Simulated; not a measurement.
# Tl2Fe2O2, a composed functional: a self-consistent calculation at fixed positions

Program: an electronic-structure code (development build), plane waves with its own PAW datasets. The cell is a known structure type with other elements put in, at an estimated volume. It was generated, and needn't be a real material.

## Input

Lengths are in Å, energies in eV and positions fractional. Keys for the starting density, mixing and convergence are left out.

```yaml
crystal:
  lattice:
    - [0.0, 3.1379545, 0.0]
    - [5.57656288, -1.56897675, 0.0]
    - [1.54715602, 0.0, -5.22311199]
  atoms:
    - { symbol: Tl, position: [0.362, 0.724, 0.851] }
    - { symbol: Tl, position: [0.638, 0.276, 0.149] }
    - { symbol: Fe, position: [0.128, 0.256, 0.654] }
    - { symbol: Fe, position: [0.872, 0.744, 0.346] }
    - { symbol: O, position: [0.748, 0.496, 0.76] }
    - { symbol: O, position: [0.252, 0.504, 0.24] }
kpoints:
  mp_grid: { grid: [6, 4, 4], shift: [0.0, 0.0, 0.0] }
magnetization:
  spin_polarized: false
scf:
  occupations: { method: gaussian, width: 0.1107 }
  lower_state_search: "off"
hamiltonian:
  pseudopotentials: { kind: paw }
  xc: { exchange: r2scan, correlation: pbe }
basis:
  ecutwfc: 500
```

## Result

- Free energy: -33010.7901 eV per cell, -5501.7984 eV per atom (its zero depends on the PAW datasets)
- Energy extrapolated to zero smearing: -33010.7762 eV per cell
- Valence electrons: 70
- k-points at the start of the run: 52
- Spin: not polarised

Electrons near each atom are the smooth valence density's integral over a sphere (radii in Å: Tl 1.40, Fe 1.40, O 0.95). The spheres may overlap, only waves up to 11 Å⁻¹ are summed, and the values aren't ionic charges.

| Atom | Electrons |
|---|---|
| Tl 1 | 11.58 |
| Tl 2 | 11.58 |
| Fe 3 | 15.14 |
| Fe 4 | 15.14 |
| O 5 | 5.78 |
| O 6 | 5.78 |

Long-wave Fourier components of the smooth valence density, as its integral over the cell times exp(-iG·r), in electrons:

| h k l | d, Å | Re | Im |
|---|---|---|---|
| 0 1 0 | 5.347 | -15.2 | 0.00 |
| 0 0 1 | 5.223 | -3.14 | 0.00 |
| 0 1 1 | 4.415 | 5.57 | 0.00 |
| 0 1 -1 | 3.297 | -9.28 | 0.00 |
| 1 0 0 | 3.011 | 6.69 | 0.00 |
| 1 -1 0 | 3.011 | 6.69 | 0.00 |
| 0 2 1 | 2.713 | 7.01 | 0.00 |
| 1 0 1 | 2.704 | -1.15 | 0.00 |
| 1 -1 -1 | 2.704 | -1.15 | 0.00 |
| 0 2 0 | 2.674 | -24.5 | 0.00 |
| 0 1 2 | 2.664 | -22.2 | 0.00 |
| 0 0 2 | 2.612 | -19.0 | 0.00 |
| 1 0 -1 | 2.523 | -23.6 | 0.00 |
| 1 -1 1 | 2.523 | -23.6 | 0.00 |

This state isn't known to be the ground state.
